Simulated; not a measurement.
# Sb10Fe2, PBE: a self-consistent calculation at fixed positions

Program: an electronic-structure code (development build), plane waves with its own PAW datasets. The cell is disordered. It was generated, and needn't be a real material.

## Input

Lengths are in Å, energies in eV and positions fractional. Keys for the starting density, mixing and convergence are left out.

```yaml
crystal:
  lattice:
    - [6.476609, -0.28636, -0.682566]
    - [-1.783046, 7.123372, -0.1503]
    - [-1.327289, 0.31647, 7.451319]
  atoms:
    - { symbol: Sb, position: [0.642476, 0.595384, 0.40138] }
    - { symbol: Sb, position: [0.12849, 0.229454, 0.900328] }
    - { symbol: Sb, position: [0.419227, 0.177183, 0.287347] }
    - { symbol: Sb, position: [0.547727, 0.561261, 0.980321] }
    - { symbol: Sb, position: [0.799978, 0.263282, 0.110242] }
    - { symbol: Sb, position: [0.80011, 0.847592, 0.754106] }
    - { symbol: Sb, position: [0.607386, 0.186459, 0.70209] }
    - { symbol: Sb, position: [0.231287, 0.366222, 0.524005] }
    - { symbol: Fe, position: [0.098056, 0.652623, 0.228568] }
    - { symbol: Fe, position: [0.380685, 0.898153, 0.00729] }
    - { symbol: Sb, position: [0.970262, 0.973278, 0.360037] }
    - { symbol: Sb, position: [0.142191, 0.705498, 0.644838] }
kpoints:
  mp_grid: { grid: [3, 3, 3], shift: [0.0, 0.0, 0.0] }
magnetization:
  spin_polarized: false
scf:
  occupations: { method: fermi_dirac }
  lower_state_search: "off"
hamiltonian:
  pseudopotentials: { kind: paw }
  xc: pbe
basis:
  ecutwfc: 420
```

## Result

- Free energy: -73797.3778 eV per cell, -6149.7815 eV per atom (its zero depends on the PAW datasets)
- Energy extrapolated to zero smearing: -73797.0821 eV per cell
- Valence electrons: 182
- k-points at the start of the run: 14
- Spin: not polarised

Electrons near each atom are the smooth valence density's integral over a sphere (radii in Å: Sb 1.40, Fe 1.40). The spheres may overlap, only waves up to 11 Å⁻¹ are summed, and the values aren't ionic charges.

| Atom | Electrons |
|---|---|
| Sb 1 | 12.99 |
| Sb 2 | 13.00 |
| Sb 3 | 13.07 |
| Sb 4 | 12.99 |
| Sb 5 | 13.04 |
| Sb 6 | 12.98 |
| Sb 7 | 12.99 |
| Sb 8 | 13.05 |
| Fe 9 | 15.00 |
| Fe 10 | 15.04 |
| Sb 11 | 13.03 |
| Sb 12 | 13.00 |

Long-wave Fourier components of the smooth valence density, as its integral over the cell times exp(-iG·r), in electrons:

| h k l | d, Å | Re | Im |
|---|---|---|---|
| 0 0 1 | 7.274 | 3.76 | -6.92 |
| 0 1 0 | 7.046 | -0.02 | -1.07 |
| 1 0 0 | 6.018 | -1.33 | -8.01 |
| 1 0 -1 | 5.419 | -8.43 | 6.11 |
| 1 -1 0 | 5.364 | 5.13 | -8.65 |
| 0 1 -1 | 5.104 | 9.15 | -10.2 |
| 0 1 1 | 5.019 | 6.09 | 3.13 |
| 1 -1 -1 | 4.888 | -3.19 | 2.27 |
| 1 0 1 | 4.118 | -16.0 | -1.36 |
| 1 1 0 | 4.057 | 5.21 | 14.1 |
| 1 -1 1 | 3.909 | -32.9 | 12.5 |
| 1 1 -1 | 3.877 | 15.0 | -27.9 |
| 0 0 2 | 3.637 | -3.69 | 3.77 |
| 1 0 -2 | 3.574 | -16.9 | -12.2 |

This state isn't known to be the ground state.
